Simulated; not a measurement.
# Au3PSi4Sm2, BLYP: a self-consistent calculation at fixed positions

Program: an electronic-structure code (development build), plane waves with its own PAW datasets. The cell is a stack of two films. It was generated, and needn't be a real material.

## Input

Lengths are in Å, energies in eV and positions fractional. Keys for the starting density, mixing and convergence are left out.

```yaml
crystal:
  lattice:
    - [4.082511, 0.076203, -0.028478]
    - [0.076203, 4.058463, -0.093555]
    - [-0.07897, -0.259429, 11.533734]
  atoms:
    - { symbol: Au, position: [0.072598, 0.699248, 0.083446] }
    - { symbol: Au, position: [0.526769, 0.258148, 0.090447] }
    - { symbol: Au, position: [0.657146, 0.718022, 0.274389] }
    - { symbol: P, position: [0.111242, 0.190452, 0.261157] }
    - { symbol: Si, position: [0.331962, 0.881837, 0.623268] }
    - { symbol: Si, position: [0.326204, 0.410819, 0.934628] }
    - { symbol: Si, position: [0.341873, 0.346436, 0.700369] }
    - { symbol: Si, position: [0.324061, 0.88702, 0.455562] }
    - { symbol: Sm, position: [0.849708, 0.428767, 0.547163] }
    - { symbol: Sm, position: [0.782639, 0.888819, 0.81613] }
kpoints:
  mp_grid: { grid: [5, 5, 2], shift: [0.0, 0.5, 0.0] }
magnetization:
  spin_polarized: false
scf:
  occupations: { method: fermi_dirac }
  lower_state_search: "off"
hamiltonian:
  pseudopotentials: { kind: paw }
  xc: blyp
basis:
  ecutwfc: 420
```

## Result

- Free energy: -59364.2917 eV per cell, -5936.4292 eV per atom (its zero depends on the PAW datasets)
- Energy extrapolated to zero smearing: -59363.7556 eV per cell
- Valence electrons: 110
- k-points at the start of the run: 26
- Spin: not polarised

Electrons near each atom are the smooth valence density's integral over a sphere (radii in Å: Au 1.40, P 1.39, Si 1.40, Sm 1.40). The spheres may overlap, only waves up to 11 Å⁻¹ are summed, and the values aren't ionic charges.

| Atom | Electrons |
|---|---|
| Au 1 | 18.07 |
| Au 2 | 18.20 |
| Au 3 | 17.86 |
| P 4 | 4.27 |
| Si 5 | 4.35 |
| Si 6 | 4.11 |
| Si 7 | 3.90 |
| Si 8 | 3.73 |
| Sm 9 | 13.93 |
| Sm 10 | 13.78 |

Long-wave Fourier components of the smooth valence density, as its integral over the cell times exp(-iG·r), in electrons:

| h k l | d, Å | Re | Im |
|---|---|---|---|
| 0 0 1 | 11.524 | 15.8 | -16.9 |
| 0 0 2 | 5.762 | -0.11 | -22.4 |
| 1 0 0 | 4.080 | -2.34 | 18.9 |
| 0 1 0 | 4.053 | -8.47 | 13.1 |
| 0 1 -1 | 3.879 | -1.75 | -5.57 |
| 1 0 -1 | 3.861 | -2.62 | -16.0 |
| 0 0 3 | 3.841 | -9.55 | -7.14 |
| 1 0 1 | 3.831 | -5.01 | 1.47 |
| 0 1 1 | 3.771 | 11.6 | 10.3 |
| 0 1 -2 | 3.388 | -0.86 | -28.4 |
| 1 0 -2 | 3.350 | 17.5 | -9.95 |
| 1 0 2 | 3.310 | -0.47 | -13.4 |
| 0 1 2 | 3.247 | -22.4 | -2.79 |
| 1 1 0 | 2.930 | -10.2 | 11.9 |

This state isn't known to be the ground state.
